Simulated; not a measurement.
# Os2Ge2Y, r2SCAN +U with spin-orbit coupling: a self-consistent calculation at fixed positions

Program: an electronic-structure code (development build), plane waves with its own PAW datasets. The cell is a known structure type with other elements put in, then strained and with its atoms displaced. It was generated, and needn't be a real material.

## Input

Lengths are in Å, energies in eV and positions fractional. Keys for the starting density, mixing and convergence are left out.

```yaml
crystal:
  lattice:
    - [0.003495, 4.242282, 0.021245]
    - [4.286664, 0.003495, -0.059619]
    - [2.214402, 2.098186, -5.08012]
  atoms:
    - { symbol: Os, position: [0.805101, 0.222968, 0.499247] }
    - { symbol: Os, position: [0.192248, 0.770567, 0.554118] }
    - { symbol: Ge, position: [0.414897, 0.385676, 0.241857] }
    - { symbol: Ge, position: [0.595038, 0.619461, 0.740411] }
    - { symbol: "Y", position: [0.031994, 0.987251, 0.003757] }
kpoints:
  mp_grid: { grid: [5, 5, 4], shift: [0.5, 0.5, 0.5] }
magnetization:
  noncollinear: true
  spin_orbit: true
scf:
  occupations: { method: fermi_dirac }
hamiltonian:
  pseudopotentials: { kind: paw_fr }
  xc: r2scan
  hubbard:
    projectors: all-electron-ortho-atomic
    sites: [{ species: Os, l: d, u: 4.6, j: 0.43 }]
basis:
  ecutwfc: 500
```

## Result

- Free energy: -35194.3563 eV per cell, -7038.8713 eV per atom (its zero depends on the PAW datasets)
- Energy extrapolated to zero smearing: -35194.3258 eV per cell
- Valence electrons: 71
- k-points at the start of the run: 50
- Spin: spinor wavefunctions, with every site's spin moment under 0.01 μB

Electrons near each atom are the smooth valence density's integral over a sphere (radii in Å: Os 1.40, Ge 1.40, Y 1.40). The spheres may overlap, only waves up to 11 Å⁻¹ are summed, and the values aren't ionic charges.

| Atom | Electrons |
|---|---|
| Os 1 | 15.14 |
| Os 2 | 15.18 |
| Ge 3 | 13.34 |
| Ge 4 | 13.74 |
| Y 5 | 8.75 |

Eigenvalues of the Hubbard occupation matrices (spin and orbital together):

- Os 1 5d: 0.58 0.58 0.64 0.64 0.75 0.75 0.84 0.84 0.85 0.85
- Os 2 5d: 0.59 0.59 0.64 0.64 0.76 0.76 0.83 0.83 0.85 0.85

Long-wave Fourier components of the smooth valence density, as its integral over the cell times exp(-iG·r), in electrons:

| h k l | d, Å | Re | Im |
|---|---|---|---|
| 0 0 1 | 5.059 | -17.4 | 4.13 |
| 0 1 1 | 3.986 | -15.3 | 0.91 |
| 1 0 0 | 3.926 | -3.98 | -0.73 |
| 0 1 0 | 3.908 | -6.29 | 0.88 |
| 1 0 1 | 3.898 | -9.21 | -1.12 |
| 1 1 1 | 3.018 | 5.54 | 1.98 |
| 1 -1 0 | 3.012 | 7.97 | -1.56 |
| 0 1 2 | 2.687 | 25.3 | -0.95 |
| 1 0 -1 | 2.653 | 6.09 | -3.04 |
| 1 0 2 | 2.627 | 19.5 | 0.09 |
| 1 -1 -1 | 2.619 | 19.2 | 0.56 |
| 0 1 -1 | 2.616 | 16.6 | -0.36 |
| 1 1 2 | 2.606 | 14.1 | -5.71 |
| 1 1 0 | 2.578 | 23.9 | -0.32 |

A later search on this cell and these settings reached a lower state, so the state above isn't the ground state.
